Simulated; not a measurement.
# Ba6Mg2Ta4O18, PBE: a self-consistent calculation at fixed positions

Program: an electronic-structure code (development build), plane waves with its own PAW datasets. The cell is disordered. It was generated, and needn't be a real material.

## Input

Lengths are in Å, energies in eV and positions fractional. Keys for the starting density, mixing and convergence are left out.

```yaml
crystal:
  lattice:
    - [6.886149, -0.049103, 1.997222]
    - [-1.000554, 7.182571, -1.054284]
    - [-0.836355, 1.749498, 9.030179]
  atoms:
    - { symbol: Ba, position: [0.440402, 0.858629, 0.40423] }
    - { symbol: Ba, position: [0.070426, 0.623338, 0.684582] }
    - { symbol: Ba, position: [0.060232, 0.553155, 0.313048] }
    - { symbol: Ba, position: [0.475015, 0.616183, 0.841569] }
    - { symbol: Ba, position: [0.807128, 0.951354, 0.597507] }
    - { symbol: Ba, position: [0.912391, 0.102841, 0.221662] }
    - { symbol: Mg, position: [0.277942, 0.229169, 0.988704] }
    - { symbol: Mg, position: [0.590468, 0.361278, 0.067409] }
    - { symbol: Ta, position: [0.169113, 0.847841, 0.004348] }
    - { symbol: Ta, position: [0.680893, 0.346891, 0.550698] }
    - { symbol: Ta, position: [0.763595, 0.693862, 0.131833] }
    - { symbol: Ta, position: [0.02105, 0.197702, 0.807074] }
    - { symbol: O, position: [0.431732, 0.61522, 0.211554] }
    - { symbol: O, position: [0.524167, 0.177961, 0.837172] }
    - { symbol: O, position: [0.7204, 0.872403, 0.927926] }
    - { symbol: O, position: [0.416303, 0.821811, 0.129333] }
    - { symbol: O, position: [0.344286, 0.999713, 0.779177] }
    - { symbol: O, position: [0.561012, 0.112937, 0.194002] }
    - { symbol: O, position: [0.321897, 0.468113, 0.108082] }
    - { symbol: O, position: [0.504608, 0.07414, 0.008586] }
    - { symbol: O, position: [0.422253, 0.468696, 0.49397] }
    - { symbol: O, position: [0.31732, 0.083608, 0.231631] }
    - { symbol: O, position: [0.444244, 0.422053, 0.315078] }
    - { symbol: O, position: [0.262576, 0.296734, 0.247947] }
    - { symbol: O, position: [0.587786, 0.633196, 0.5563] }
    - { symbol: O, position: [0.639428, 0.952607, 0.090799] }
    - { symbol: O, position: [0.810108, 0.770709, 0.364] }
    - { symbol: O, position: [0.087266, 0.889456, 0.395953] }
    - { symbol: O, position: [0.750062, 0.153728, 0.99306] }
    - { symbol: O, position: [0.757414, 0.442603, 0.851416] }
kpoints:
  mp_grid: { grid: [3, 3, 2], shift: [0.0, 0.5, 0.5] }
magnetization:
  spin_polarized: false
scf:
  occupations: { method: fermi_dirac, width: 0.0295 }
  lower_state_search: "off"
hamiltonian:
  pseudopotentials: { kind: paw }
  xc: pbe
basis:
  ecutwfc: 420
```

## Result

- Free energy: -89433.2699 eV per cell, -2981.1090 eV per atom (its zero depends on the PAW datasets)
- Energy extrapolated to zero smearing: -89433.2316 eV per cell
- Valence electrons: 240
- k-points at the start of the run: 9
- Spin: not polarised

Electrons near each atom are the smooth valence density's integral over a sphere (radii in Å: Ba 1.40, Mg 1.40, Ta 1.40, O 0.95). The spheres may overlap, only waves up to 11 Å⁻¹ are summed, and the values aren't ionic charges.

| Atom | Electrons |
|---|---|
| Ba 1 | 7.53 |
| Ba 2 | 7.46 |
| Ba 3 | 7.55 |
| Ba 4 | 7.52 |
| Ba 5 | 7.51 |
| Ba 6 | 7.54 |
| Mg 7 | 9.48 |
| Mg 8 | 9.56 |
| Ta 9 | 10.94 |
| Ta 10 | 10.75 |
| Ta 11 | 11.05 |
| Ta 12 | 10.82 |
| O 13 | 5.62 |
| O 14 | 5.43 |
| O 15 | 5.53 |
| O 16 | 5.61 |
| O 17 | 5.40 |
| O 18 | 5.64 |
| O 19 | 5.67 |
| O 20 | 5.61 |
| O 21 | 5.45 |
| O 22 | 5.46 |
| O 23 | 5.49 |
| O 24 | 5.55 |
| O 25 | 5.56 |
| O 26 | 5.66 |
| O 27 | 5.54 |
| O 28 | 5.52 |
| O 29 | 5.61 |
| O 30 | 5.50 |

Long-wave Fourier components of the smooth valence density, as its integral over the cell times exp(-iG·r), in electrons:

| h k l | d, Å | Re | Im |
|---|---|---|---|
| 0 0 1 | 9.039 | 35.9 | -25.9 |
| 0 1 0 | 7.180 | 6.47 | -1.88 |
| 1 0 0 | 6.916 | -34.8 | 6.44 |
| 1 0 1 | 6.106 | -23.6 | 6.86 |
| 0 1 1 | 5.896 | 31.5 | -15.0 |
| 1 -1 0 | 5.541 | 13.4 | -7.69 |
| 0 1 -1 | 5.383 | 8.80 | -14.4 |
| 1 0 -1 | 5.033 | -3.98 | -19.5 |
| 1 -1 1 | 4.918 | -2.42 | -14.3 |
| 1 1 0 | 4.562 | 6.22 | 8.37 |
| 1 -1 -1 | 4.552 | -6.34 | 9.30 |
| 0 0 2 | 4.519 | 5.96 | -5.76 |
| 1 1 1 | 4.425 | 2.88 | 10.1 |
| 1 0 2 | 4.181 | -2.54 | 29.5 |

This state isn't known to be the ground state.
